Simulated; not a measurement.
# Te2Dy6Fe, a composed functional: a self-consistent calculation at fixed positions

Program: an electronic-structure code (development build), plane waves with its own PAW datasets. The cell matches entry 1525680 of the Crystallography Open Database, at 0.979 times its volume per atom.

## Input

Lengths are in Å, energies in eV and positions fractional. Keys for the starting density, mixing and convergence are left out.

```yaml
crystal:
  lattice:
    - [8.177565, 0.0, 0.0]
    - [-4.088783, 7.081984, 0.0]
    - [0.0, 0.0, 3.982244]
  atoms:
    - { symbol: Te, position: [0.3333, 0.6667, 0.0] }
    - { symbol: Te, position: [0.6667, 0.3333, 0.0] }
    - { symbol: Dy, position: [0.6011, 0.0, 0.5] }
    - { symbol: Dy, position: [0.3989, 0.3989, 0.5] }
    - { symbol: Dy, position: [0.0, 0.6011, 0.5] }
    - { symbol: Fe, position: [0.0, 0.0, 0.5] }
    - { symbol: Dy, position: [0.2385, 0.0, 0.0] }
    - { symbol: Dy, position: [0.7615, 0.7615, 0.0] }
    - { symbol: Dy, position: [0.0, 0.2385, 0.0] }
kpoints:
  mp_grid: { grid: [3, 3, 5], shift: [0.0, 0.0, 0.5] }
magnetization:
  spin_polarized: false
scf:
  occupations: { method: gaussian, width: 0.0253 }
  lower_state_search: "off"
hamiltonian:
  pseudopotentials: { kind: paw }
  xc: { exchange: { pbe: 0.66, slater: 0.34 }, correlation: pbesol }
basis:
  ecutwfc: 420
```

## Result

- Free energy: -81388.9385 eV per cell, -9043.2154 eV per atom (its zero depends on the PAW datasets)
- Energy extrapolated to zero smearing: -81388.8804 eV per cell
- Valence electrons: 168
- k-points at the start of the run: 12
- Spin: not polarised

Electrons near each atom are the smooth valence density's integral over a sphere (radii in Å: Te 1.40, Dy 1.40, Fe 1.40). The spheres may overlap, only waves up to 11 Å⁻¹ are summed, and the values aren't ionic charges.

| Atom | Electrons |
|---|---|
| Te 1 | 14.28 |
| Te 2 | 14.28 |
| Dy 3 | 17.95 |
| Dy 4 | 17.95 |
| Dy 5 | 17.95 |
| Fe 6 | 15.67 |
| Dy 7 | 18.03 |
| Dy 8 | 18.03 |
| Dy 9 | 18.03 |

Long-wave Fourier components of the smooth valence density, as its integral over the cell times exp(-iG·r), in electrons:

| h k l | d, Å | Re | Im |
|---|---|---|---|
| 1 0 0 | 7.082 | 10.5 | 0.00 |
| 0 1 0 | 7.082 | 10.5 | 0.00 |
| 1 -1 0 | 7.082 | 10.5 | 0.00 |
| 1 1 0 | 4.089 | 3.95 | 4.44 |
| 1 -2 0 | 4.089 | 3.95 | 4.44 |
| 2 -1 0 | 4.089 | 3.95 | -4.44 |
| 0 0 1 | 3.982 | 9.92 | 0.00 |
| 2 0 0 | 3.541 | 10.4 | 0.00 |
| 0 2 0 | 3.541 | 10.4 | 0.00 |
| 2 -2 0 | 3.541 | 10.4 | 0.00 |
| 0 1 1 | 3.471 | 1.46 | 0.00 |
| 0 1 -1 | 3.471 | 1.46 | 0.00 |
| 1 0 1 | 3.471 | 1.46 | 0.00 |
| 1 0 -1 | 3.471 | 1.46 | 0.00 |

This state isn't known to be the ground state.
